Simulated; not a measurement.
# Tl2Cr4O4, PBE +U: a self-consistent calculation at fixed positions

Program: an electronic-structure code (development build), plane waves with its own PAW datasets. The cell is a known structure type with other elements put in, at an estimated volume. It was generated, and needn't be a real material.

## Input

Lengths are in Å, energies in eV and positions fractional. Keys for the starting density, mixing and convergence are left out.

```yaml
crystal:
  lattice:
    - [0.0, 6.0441363, 0.0]
    - [5.51782117, 0.0, 0.0]
    - [2.75891059, 3.02206865, -4.47617662]
  atoms:
    - { symbol: Tl, position: [0.359, 0.109, 0.782] }
    - { symbol: Tl, position: [0.641, 0.891, 0.218] }
    - { symbol: Cr, position: [0.5, 0.5, 0.0], spin: 3.0 }
    - { symbol: Cr, position: [0.0, 0.5, 0.0], spin: -3.0 }
    - { symbol: O, position: [0.834, 0.298, 0.404] }
    - { symbol: O, position: [0.262, 0.298, 0.404] }
    - { symbol: O, position: [0.166, 0.702, 0.596] }
    - { symbol: O, position: [0.738, 0.702, 0.596] }
    - { symbol: Cr, position: [0.0, 0.0, 0.5], spin: 3.0 }
    - { symbol: Cr, position: [0.0, 0.5, 0.5], spin: -3.0 }
kpoints:
  mp_grid: { grid: [4, 4, 4], shift: [0.0, 0.0, 0.0] }
magnetization:
  spin_polarized: true
scf:
  occupations: { method: fermi_dirac }
hamiltonian:
  pseudopotentials: { kind: paw }
  xc: pbe
  hubbard:
    projectors: all-electron-ortho-atomic
    sites: [{ species: Cr, l: d, u_eff: 1.67 }]
basis:
  ecutwfc: 420
```

## Result

- Free energy: -38664.2151 eV per cell, -3866.4215 eV per atom (its zero depends on the PAW datasets)
- Energy extrapolated to zero smearing: -38664.1705 eV per cell
- Valence electrons: 106
- k-points at the start of the run: 36
- Spin: collinear
- Total spin moment of the cell: about 0.0 μB

Electrons near each atom are the smooth valence density's integral over a sphere (radii in Å: Tl 1.40, Cr 1.40, O 0.95). The spheres may overlap, only waves up to 11 Å⁻¹ are summed, and the values aren't ionic charges. The spin moments are the program's own, from other spheres that don't overlap.

| Atom | Electrons | Spin moment, μB |
|---|---|---|
| Tl 1 | 11.24 | 0.00 |
| Tl 2 | 11.24 | 0.00 |
| Cr 3 | 13.91 | 2.68 |
| Cr 4 | 13.91 | -2.68 |
| O 5 | 5.82 | 0.00 |
| O 6 | 5.82 | 0.00 |
| O 7 | 5.82 | 0.00 |
| O 8 | 5.82 | 0.00 |
| Cr 9 | 14.04 | 2.65 |
| Cr 10 | 14.04 | -2.65 |

Long-wave Fourier components of the smooth valence density, as its integral over the cell times exp(-iG·r), in electrons:

| h k l | d, Å | Re | Im |
|---|---|---|---|
| 1 0 1 | 5.009 | -15.6 | 0.00 |
| 1 0 0 | 5.009 | 15.6 | 0.00 |
| 0 1 1 | 4.697 | -14.5 | 0.00 |
| 0 1 0 | 4.697 | -14.5 | 0.00 |
| 0 0 1 | 4.476 | -13.5 | 0.00 |
| 2 0 1 | 3.022 | 2.25 | 0.00 |
| 1 1 2 | 3.013 | 15.8 | 0.00 |
| 1 -1 1 | 3.013 | 15.9 | 0.00 |
| 1 -1 -1 | 3.013 | -15.9 | 0.00 |
| 1 1 0 | 3.013 | -15.8 | 0.00 |
| 0 2 1 | 2.759 | 29.6 | 0.00 |
| 1 0 2 | 2.676 | 30.4 | 0.00 |
| 1 0 -1 | 2.676 | -30.4 | 0.00 |
| 0 1 2 | 2.625 | -9.67 | 0.00 |

This state isn't known to be the ground state.
